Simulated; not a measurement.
# F4Cl4Sn4, PBE: a self-consistent calculation at fixed positions

Program: an electronic-structure code (development build), plane waves with its own PAW datasets. The cell is strained, with displaced atoms. It was generated, and needn't be a real material.

## Input

Lengths are in Å, energies in eV and positions fractional. Keys for the starting density, mixing and convergence are left out.

```yaml
crystal:
  lattice:
    - [6.021857, -0.044109, -0.007296]
    - [-0.031429, 4.301893, -0.011502]
    - [-0.012072, -0.026708, 9.903209]
  atoms:
    - { symbol: F, position: [0.395938, 0.230345, 0.528474] }
    - { symbol: F, position: [0.095744, 0.726447, 0.009305] }
    - { symbol: F, position: [0.925582, 0.277025, 0.971408] }
    - { symbol: F, position: [0.591887, 0.726036, 0.486656] }
    - { symbol: Cl, position: [0.395072, 0.268922, 0.856607] }
    - { symbol: Cl, position: [0.112466, 0.762534, 0.377179] }
    - { symbol: Cl, position: [0.922491, 0.290373, 0.622072] }
    - { symbol: Cl, position: [0.614746, 0.762776, 0.118653] }
    - { symbol: Sn, position: [0.206587, 0.269859, 0.089108] }
    - { symbol: Sn, position: [0.279042, 0.759854, 0.589384] }
    - { symbol: Sn, position: [0.736854, 0.26184, 0.421523] }
    - { symbol: Sn, position: [0.815078, 0.743538, 0.903299] }
kpoints:
  mp_grid: { grid: [3, 4, 2], shift: [0.5, 0.5, 0.5] }
magnetization:
  spin_polarized: false
scf:
  occupations: { method: fermi_dirac }
  lower_state_search: "off"
hamiltonian:
  pseudopotentials: { kind: paw }
  xc: pbe
basis:
  ecutwfc: 420
```

## Result

- Free energy: -31655.2847 eV per cell, -2637.9404 eV per atom (its zero depends on the PAW datasets)
- Energy extrapolated to zero smearing: -31655.2847 eV per cell
- Valence electrons: 112
- k-points at the start of the run: 12
- Spin: not polarised

Electrons near each atom are the smooth valence density's integral over a sphere (radii in Å: F 0.96, Cl 1.28, Sn 1.40). The spheres may overlap, only waves up to 11 Å⁻¹ are summed, and the values aren't ionic charges.

| Atom | Electrons |
|---|---|
| F 1 | 6.71 |
| F 2 | 6.78 |
| F 3 | 6.76 |
| F 4 | 6.72 |
| Cl 5 | 6.21 |
| Cl 6 | 6.30 |
| Cl 7 | 6.33 |
| Cl 8 | 6.24 |
| Sn 9 | 12.10 |
| Sn 10 | 12.20 |
| Sn 11 | 12.13 |
| Sn 12 | 12.23 |

Long-wave Fourier components of the smooth valence density, as its integral over the cell times exp(-iG·r), in electrons:

| h k l | d, Å | Re | Im |
|---|---|---|---|
| 0 0 1 | 9.903 | -1.31 | 3.47 |
| 1 0 0 | 6.021 | 5.74 | -2.37 |
| 1 0 -1 | 5.151 | 16.8 | -0.67 |
| 1 0 1 | 5.139 | 18.3 | 0.10 |
| 0 0 2 | 4.952 | 43.3 | -0.06 |
| 0 1 0 | 4.301 | -4.96 | 0.27 |
| 0 1 -1 | 3.953 | 1.99 | 1.28 |
| 0 1 1 | 3.938 | -6.83 | 0.02 |
| 1 0 -2 | 3.829 | 27.9 | -3.55 |
| 1 0 2 | 3.820 | -22.8 | 3.69 |
| 1 -1 0 | 3.525 | -1.87 | -0.96 |
| 1 1 0 | 3.476 | -3.05 | -2.06 |
| 1 -1 1 | 3.324 | 24.6 | 1.65 |
| 1 -1 -1 | 3.317 | 18.5 | 1.95 |

This state isn't known to be the ground state.
